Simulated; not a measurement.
# Sr2H2Au2, RPBE: a self-consistent calculation at fixed positions

Program: an electronic-structure code (development build), plane waves with its own PAW datasets. The cell is a known structure type with other elements put in, at an estimated volume. It was generated, and needn't be a real material.

## Input

Lengths are in Å, energies in eV and positions fractional. Keys for the starting density, mixing and convergence are left out.

```yaml
crystal:
  lattice:
    - [3.922761, 0.0, 0.0]
    - [0.0, 3.922761, 0.0]
    - [0.0, 0.0, 7.583467]
  atoms:
    - { symbol: Sr, position: [0.0, 0.5, 0.2] }
    - { symbol: Sr, position: [0.5, 0.0, 0.8] }
    - { symbol: H, position: [0.0, 0.0, 0.0] }
    - { symbol: H, position: [0.5, 0.5, 0.0] }
    - { symbol: Au, position: [0.0, 0.5, 0.7] }
    - { symbol: Au, position: [0.5, 0.0, 0.3] }
kpoints:
  mp_grid: { grid: [5, 5, 3], shift: [0.5, 0.5, 0.5] }
magnetization:
  spin_polarized: false
scf:
  occupations: { method: fermi_dirac }
  lower_state_search: "off"
hamiltonian:
  pseudopotentials: { kind: paw }
  xc: rpbe
basis:
  ecutwfc: 420
```

## Result

- Free energy: -33462.2721 eV per cell, -5577.0453 eV per atom (its zero depends on the PAW datasets)
- Energy extrapolated to zero smearing: -33462.2715 eV per cell
- Valence electrons: 60
- k-points at the start of the run: 12
- Spin: not polarised

Electrons near each atom are the smooth valence density's integral over a sphere (radii in Å: Sr 1.40, H 0.66, Au 1.40). The spheres may overlap, only waves up to 11 Å⁻¹ are summed, and the values aren't ionic charges.

| Atom | Electrons |
|---|---|
| Sr 1 | 8.18 |
| Sr 2 | 8.18 |
| H 3 | 0.65 |
| H 4 | 0.65 |
| Au 5 | 17.92 |
| Au 6 | 17.92 |

Long-wave Fourier components of the smooth valence density, as its integral over the cell times exp(-iG·r), in electrons:

| h k l | d, Å | Re | Im |
|---|---|---|---|
| 0 0 1 | 7.583 | -3.49 | 0.00 |
| 0 0 2 | 3.792 | -30.2 | 0.00 |
| 0 1 1 | 3.484 | 0.00 | -14.8 |
| 0 1 -1 | 3.484 | 0.00 | 14.8 |
| 1 0 1 | 3.484 | 0.00 | 14.8 |
| 1 0 -1 | 3.484 | 0.00 | -14.8 |
| 1 1 0 | 2.774 | -28.8 | 0.00 |
| 1 -1 0 | 2.774 | -28.8 | 0.00 |
| 0 1 2 | 2.726 | 0.00 | 17.5 |
| 0 1 -2 | 2.726 | 0.00 | -17.5 |
| 1 0 2 | 2.726 | 0.00 | -17.5 |
| 1 0 -2 | 2.726 | 0.00 | 17.5 |
| 1 1 1 | 2.605 | 5.36 | 0.00 |
| 1 1 -1 | 2.605 | 5.36 | 0.00 |

This state isn't known to be the ground state.
